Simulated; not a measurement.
# Ir6B2Sn5, PBE: a self-consistent calculation at fixed positions

Program: an electronic-structure code (development build), plane waves with its own PAW datasets. The cell is a crystal's, with a point defect. It was generated, and needn't be a real material.

## Input

Lengths are in Å, energies in eV and positions fractional. Keys for the starting density, mixing and convergence are left out.

```yaml
crystal:
  lattice:
    - [6.79998, -0.21532, 0.124278]
    - [-3.586462, 5.8345, 0.115418]
    - [0.10546, 0.173981, 5.387161]
  atoms:
    - { symbol: Ir, position: [0.247079, 0.983293, 0.244841] }
    - { symbol: B, position: [0.778544, 0.750417, 0.730625] }
    - { symbol: Ir, position: [0.015882, 0.259016, 0.247743] }
    - { symbol: Ir, position: [0.242672, 0.98702, 0.77849] }
    - { symbol: Ir, position: [0.755464, 0.712474, 0.22629] }
    - { symbol: Ir, position: [0.990983, 0.256685, 0.745031] }
    - { symbol: Sn, position: [0.304735, 0.65343, 0.522997] }
    - { symbol: Sn, position: [0.694761, 0.343144, 0.496979] }
    - { symbol: Sn, position: [0.99281, 0.59631, 0.012592] }
    - { symbol: Sn, position: [0.616044, 0.998885, 0.043463] }
    - { symbol: Sn, position: [0.406499, 0.400579, 0.9944] }
    - { symbol: B, position: [0.018225, 0.979022, 0.022167] }
    - { symbol: Ir, position: [0.97557, 0.988758, 0.526315] }
kpoints:
  mp_grid: { grid: [3, 3, 4], shift: [0.5, 0.5, 0.5] }
magnetization:
  spin_polarized: false
scf:
  occupations: { method: fermi_dirac }
  lower_state_search: "off"
hamiltonian:
  pseudopotentials: { kind: paw }
  xc: pbe
basis:
  ecutwfc: 420
```

## Result

- Free energy: -102034.7094 eV per cell, -7848.8238 eV per atom (its zero depends on the PAW datasets)
- Energy extrapolated to zero smearing: -102034.6145 eV per cell
- Valence electrons: 178
- k-points at the start of the run: 18
- Spin: not polarised

Electrons near each atom are the smooth valence density's integral over a sphere (radii in Å: Ir 1.40, B 1.15, Sn 1.40). The spheres may overlap, only waves up to 11 Å⁻¹ are summed, and the values aren't ionic charges.

| Atom | Electrons |
|---|---|
| Ir 1 | 16.64 |
| B 2 | 3.31 |
| Ir 3 | 16.65 |
| Ir 4 | 16.67 |
| Ir 5 | 16.63 |
| Ir 6 | 16.67 |
| Sn 7 | 12.32 |
| Sn 8 | 12.30 |
| Sn 9 | 12.76 |
| Sn 10 | 12.48 |
| Sn 11 | 12.51 |
| B 12 | 3.78 |
| Ir 13 | 17.77 |

Long-wave Fourier components of the smooth valence density, as its integral over the cell times exp(-iG·r), in electrons:

| h k l | d, Å | Re | Im |
|---|---|---|---|
| 1 -1 0 | 6.010 | 10.6 | -3.30 |
| 0 1 0 | 5.709 | 20.4 | -8.70 |
| 1 0 0 | 5.671 | 32.7 | -9.01 |
| 0 0 1 | 5.376 | 4.00 | -12.2 |
| 0 1 1 | 4.047 | 6.03 | 3.15 |
| 1 0 1 | 4.038 | 2.46 | 0.62 |
| 1 -1 1 | 4.011 | -5.53 | -11.9 |
| 1 -1 -1 | 4.003 | 1.04 | 2.31 |
| 0 1 -1 | 3.793 | -12.8 | -0.19 |
| 1 0 -1 | 3.778 | -19.8 | -4.35 |
| 1 -2 0 | 3.417 | -11.7 | -15.8 |
| 2 -1 0 | 3.393 | -2.61 | 17.2 |
| 1 1 0 | 3.230 | 7.06 | -23.1 |
| 2 -2 0 | 3.005 | -12.6 | -4.20 |

This state isn't known to be the ground state.
